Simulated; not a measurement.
# NaTe2, r2SCAN: a self-consistent calculation at fixed positions

Program: an electronic-structure code (development build), plane waves with its own PAW datasets. The cell is a crystal's, with a point defect. It was generated, and needn't be a real material.

## Input

Lengths are in Å, energies in eV and positions fractional. Keys for the starting density, mixing and convergence are left out.

```yaml
crystal:
  lattice:
    - [4.35379, 0.023224, 0.016506]
    - [-2.156783, 3.668346, -0.059104]
    - [-2.140823, 1.110567, 7.373442]
  atoms:
    - { symbol: Na, position: [0.973918, 0.942376, 0.999779] }
    - { symbol: Te, position: [0.348013, 0.863171, 0.731279] }
    - { symbol: Te, position: [0.717264, 0.265762, 0.297256] }
kpoints:
  mp_grid: { grid: [5, 5, 3], shift: [0.5, 0.0, 0.0] }
magnetization:
  spin_polarized: false
scf:
  occupations: { method: fermi_dirac, width: 0.0137 }
  lower_state_search: "off"
hamiltonian:
  pseudopotentials: { kind: paw }
  xc: r2scan
basis:
  ecutwfc: 500
```

## Result

- Free energy: -15477.4218 eV per cell, -5159.1406 eV per atom (its zero depends on the PAW datasets)
- Energy extrapolated to zero smearing: -15477.4199 eV per cell
- Valence electrons: 41
- k-points at the start of the run: 38
- Spin: not polarised

Electrons near each atom are the smooth valence density's integral over a sphere (radii in Å: Na 1.40, Te 1.40). The spheres may overlap, only waves up to 11 Å⁻¹ are summed, and the values aren't ionic charges.

| Atom | Electrons |
|---|---|
| Na 1 | 8.27 |
| Te 2 | 13.88 |
| Te 3 | 13.85 |

Long-wave Fourier components of the smooth valence density, as its integral over the cell times exp(-iG·r), in electrons:

| h k l | d, Å | Re | Im |
|---|---|---|---|
| 0 0 1 | 7.396 | 2.37 | 0.56 |
| 1 0 0 | 3.707 | -1.57 | 2.97 |
| 0 0 2 | 3.698 | -12.6 | 3.60 |
| 1 -1 -1 | 3.665 | 13.4 | 0.47 |
| 0 1 0 | 3.646 | 12.7 | 0.00 |
| 1 0 -1 | 3.573 | -10.4 | 3.17 |
| 1 -1 0 | 3.557 | -13.8 | -5.59 |
| 0 1 1 | 3.463 | -11.7 | 12.4 |
| 0 1 -1 | 3.106 | 22.2 | -2.85 |
| 1 0 1 | 3.104 | 24.5 | -4.31 |
| 1 -1 -2 | 3.065 | 21.9 | 4.78 |
| 1 -1 1 | 2.885 | 8.18 | -1.09 |
| 1 0 -2 | 2.881 | 19.6 | 0.72 |
| 0 1 2 | 2.794 | 7.56 | 1.29 |

This state isn't known to be the ground state.
